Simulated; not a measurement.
# OC2NH5, PBE: a self-consistent calculation at fixed positions

Program: an electronic-structure code (development build), plane waves with its own PAW datasets. The system is an isolated atom, molecule or cluster in a periodic box.

## Input

Lengths are in Å, energies in eV and positions fractional. Keys for the starting density, mixing and convergence are left out.

```yaml
crystal:
  lattice:
    - [12.673233, 0.0, 0.0]
    - [0.0, 12.482702, 0.0]
    - [0.0, 0.0, 13.145959]
  atoms:
    - { symbol: O, position: [0.526140335, 0.456018027, 0.61067036] }
    - { symbol: C, position: [0.477583643, 0.520853521, 0.557459203] }
    - { symbol: C, position: [0.46258696, 0.492511512, 0.446160073] }
    - { symbol: "N", position: [0.550382836, 0.4680503, 0.391288341] }
    - { symbol: H, position: [0.445177829, 0.589983692, 0.58286435] }
    - { symbol: H, position: [0.403852084, 0.422067477, 0.446207753] }
    - { symbol: H, position: [0.416963672, 0.553475378, 0.408275081] }
    - { symbol: H, position: [0.596147916, 0.530821169, 0.38932964] }
    - { symbol: H, position: [0.590880182, 0.410016308, 0.431235893] }
kpoints:
  mp_grid: { grid: [1, 1, 1], shift: [0.0, 0.0, 0.0] }
magnetization:
  spin_polarized: false
scf:
  occupations: { method: fixed }
  lower_state_search: "off"
hamiltonian:
  pseudopotentials: { kind: paw }
  xc: pbe
basis:
  ecutwfc: 420
```

## Result

- Free energy: -1531.7639 eV per cell, -170.1960 eV per atom (its zero depends on the PAW datasets)
- Valence electrons: 24
- k-points at the start of the run: 1
- Spin: not polarised

Electrons near each atom are the smooth valence density's integral over a sphere (radii in Å: O 0.95, C 1.06, N 1.02, H 0.66). The spheres may overlap, only waves up to 11 Å⁻¹ are summed, and the values aren't ionic charges.

| Atom | Electrons |
|---|---|
| O 1 | 5.88 |
| C 2 | 5.11 |
| C 3 | 4.95 |
| N 4 | 5.64 |
| H 5 | 0.99 |
| H 6 | 0.81 |
| H 7 | 0.91 |
| H 8 | 1.05 |
| H 9 | 0.94 |

Long-wave Fourier components of the smooth valence density, as its integral over the cell times exp(-iG·r), in electrons:

| h k l | d, Å | Re | Im |
|---|---|---|---|
| 0 0 1 | 13.146 | -19.7 | -0.56 |
| 1 0 0 | 12.673 | -22.3 | 0.82 |
| 0 1 0 | 12.483 | -22.5 | -2.38 |
| 1 0 1 | 9.124 | 18.7 | -0.11 |
| 1 0 -1 | 9.124 | 17.8 | -0.45 |
| 0 1 1 | 9.052 | 18.4 | 2.36 |
| 0 1 -1 | 9.052 | 18.6 | 1.22 |
| 1 1 0 | 8.893 | 21.8 | 1.40 |
| 1 -1 0 | 8.893 | 20.1 | -3.01 |
| 1 1 1 | 7.366 | -18.2 | -1.52 |
| 1 1 -1 | 7.366 | -17.5 | -1.19 |
| 1 -1 1 | 7.366 | -17.0 | 1.68 |
| 1 -1 -1 | 7.366 | -16.1 | 2.18 |
| 0 0 2 | 6.573 | 9.31 | 0.93 |

This state isn't known to be the ground state.
